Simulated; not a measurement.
# KCrSe6Cs2, PBEsol: a self-consistent calculation at fixed positions

Program: an electronic-structure code (development build), plane waves with its own PAW datasets. The cell is a known structure type with other elements put in, at an estimated volume. It was generated, and needn't be a real material.

## Input

Lengths are in Å, energies in eV and positions fractional. Keys for the starting density, mixing and convergence are left out.

```yaml
crystal:
  lattice:
    - [0.0, 5.013139, 5.013139]
    - [5.013139, 0.0, 5.013139]
    - [5.013139, 5.013139, 0.0]
  atoms:
    - { symbol: K, position: [0.5, 0.5, 0.5] }
    - { symbol: Cr, position: [0.0, 0.0, 0.0] }
    - { symbol: Se, position: [0.785, 0.215, 0.215] }
    - { symbol: Se, position: [0.215, 0.785, 0.215] }
    - { symbol: Se, position: [0.215, 0.785, 0.785] }
    - { symbol: Se, position: [0.785, 0.215, 0.785] }
    - { symbol: Se, position: [0.215, 0.215, 0.785] }
    - { symbol: Se, position: [0.785, 0.785, 0.215] }
    - { symbol: Cs, position: [0.25, 0.25, 0.25] }
    - { symbol: Cs, position: [0.75, 0.75, 0.75] }
kpoints:
  mp_grid: { grid: [3, 3, 3], shift: [0.0, 0.0, 0.0] }
magnetization:
  spin_polarized: false
scf:
  occupations: { method: cold, width: 0.1725 }
  lower_state_search: "off"
hamiltonian:
  pseudopotentials: { kind: paw }
  xc: pbesol
basis:
  ecutwfc: 420
```

## Result

- Free energy: -48582.7899 eV per cell, -4858.2790 eV per atom (its zero depends on the PAW datasets)
- Energy extrapolated to zero smearing: -48582.7853 eV per cell
- Valence electrons: 137
- k-points at the start of the run: 4
- Spin: not polarised

Electrons near each atom are the smooth valence density's integral over a sphere (radii in Å: K 1.40, Cr 1.40, Se 1.40, Cs 1.40). The spheres may overlap, only waves up to 11 Å⁻¹ are summed, and the values aren't ionic charges.

| Atom | Electrons |
|---|---|
| K 1 | 8.04 |
| Cr 2 | 15.21 |
| Se 3 | 15.13 |
| Se 4 | 15.13 |
| Se 5 | 15.13 |
| Se 6 | 15.13 |
| Se 7 | 15.13 |
| Se 8 | 15.13 |
| Cs 9 | 6.68 |
| Cs 10 | 6.68 |

Long-wave Fourier components of the smooth valence density, as its integral over the cell times exp(-iG·r), in electrons:

| h k l | d, Å | Re | Im |
|---|---|---|---|
| 0 0 1 | 5.789 | 23.5 | 0.00 |
| 0 1 0 | 5.789 | 23.5 | 0.00 |
| 1 0 0 | 5.789 | 23.5 | 0.00 |
| 1 1 1 | 5.789 | 23.5 | 0.00 |
| 0 1 1 | 5.013 | 37.3 | 0.00 |
| 1 0 1 | 5.013 | 37.3 | 0.00 |
| 1 1 0 | 5.013 | 37.3 | 0.00 |
| 0 1 -1 | 3.545 | 4.66 | 0.00 |
| 1 0 -1 | 3.545 | 4.66 | 0.00 |
| 1 1 2 | 3.545 | 4.66 | 0.00 |
| 1 2 1 | 3.545 | 4.66 | 0.00 |
| 1 -1 0 | 3.545 | 4.66 | 0.00 |
| 2 1 1 | 3.545 | 4.66 | 0.00 |
| 0 1 2 | 3.023 | 0.56 | 0.00 |

This state isn't known to be the ground state.
